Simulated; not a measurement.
# LaTl, r2SCAN: a self-consistent calculation at fixed positions

Program: an electronic-structure code (development build), plane waves with its own PAW datasets. The cell is a known structure type with other elements put in, at an estimated volume. It was generated, and needn't be a real material.

## Input

Lengths are in Å, energies in eV and positions fractional. Keys for the starting density, mixing and convergence are left out.

```yaml
crystal:
  lattice:
    - [0.0, 3.163325, 3.163325]
    - [3.163325, 0.0, 3.163325]
    - [3.163325, 3.163325, 0.0]
  atoms:
    - { symbol: La, position: [0.0, 0.0, 0.0] }
    - { symbol: Tl, position: [0.5, 0.5, 0.5] }
kpoints:
  mp_grid: { grid: [5, 5, 5], shift: [0.0, 0.0, 0.0] }
magnetization:
  spin_polarized: false
scf:
  occupations: { method: fermi_dirac, width: 0.0714 }
  lower_state_search: "off"
hamiltonian:
  pseudopotentials: { kind: paw }
  xc: r2scan
basis:
  ecutwfc: 500
```

## Result

- Free energy: -17723.6186 eV per cell, -8861.8093 eV per atom (its zero depends on the PAW datasets)
- Energy extrapolated to zero smearing: -17723.5816 eV per cell
- Valence electrons: 24
- k-points at the start of the run: 10
- Spin: not polarised

Electrons near each atom are the smooth valence density's integral over a sphere (radii in Å: La 1.40, Tl 1.40). The spheres may overlap, only waves up to 11 Å⁻¹ are summed, and the values aren't ionic charges.

| Atom | Electrons |
|---|---|
| La 1 | 8.21 |
| Tl 2 | 11.51 |

Long-wave Fourier components of the smooth valence density, as its integral over the cell times exp(-iG·r), in electrons:

| h k l | d, Å | Re | Im |
|---|---|---|---|
| 0 0 1 | 3.653 | -3.06 | 0.00 |
| 0 1 0 | 3.653 | -3.06 | 0.00 |
| 1 0 0 | 3.653 | -3.06 | 0.00 |
| 1 1 1 | 3.653 | -3.06 | 0.00 |
| 0 1 1 | 3.163 | 11.5 | 0.00 |
| 1 0 1 | 3.163 | 11.5 | 0.00 |
| 1 1 0 | 3.163 | 11.5 | 0.00 |
| 0 1 -1 | 2.237 | 6.69 | 0.00 |
| 1 0 -1 | 2.237 | 6.69 | 0.00 |
| 1 1 2 | 2.237 | 6.69 | 0.00 |
| 1 2 1 | 2.237 | 6.69 | 0.00 |
| 1 -1 0 | 2.237 | 6.69 | 0.00 |
| 2 1 1 | 2.237 | 6.69 | 0.00 |
| 0 1 2 | 1.908 | -2.23 | 0.00 |

This state isn't known to be the ground state.
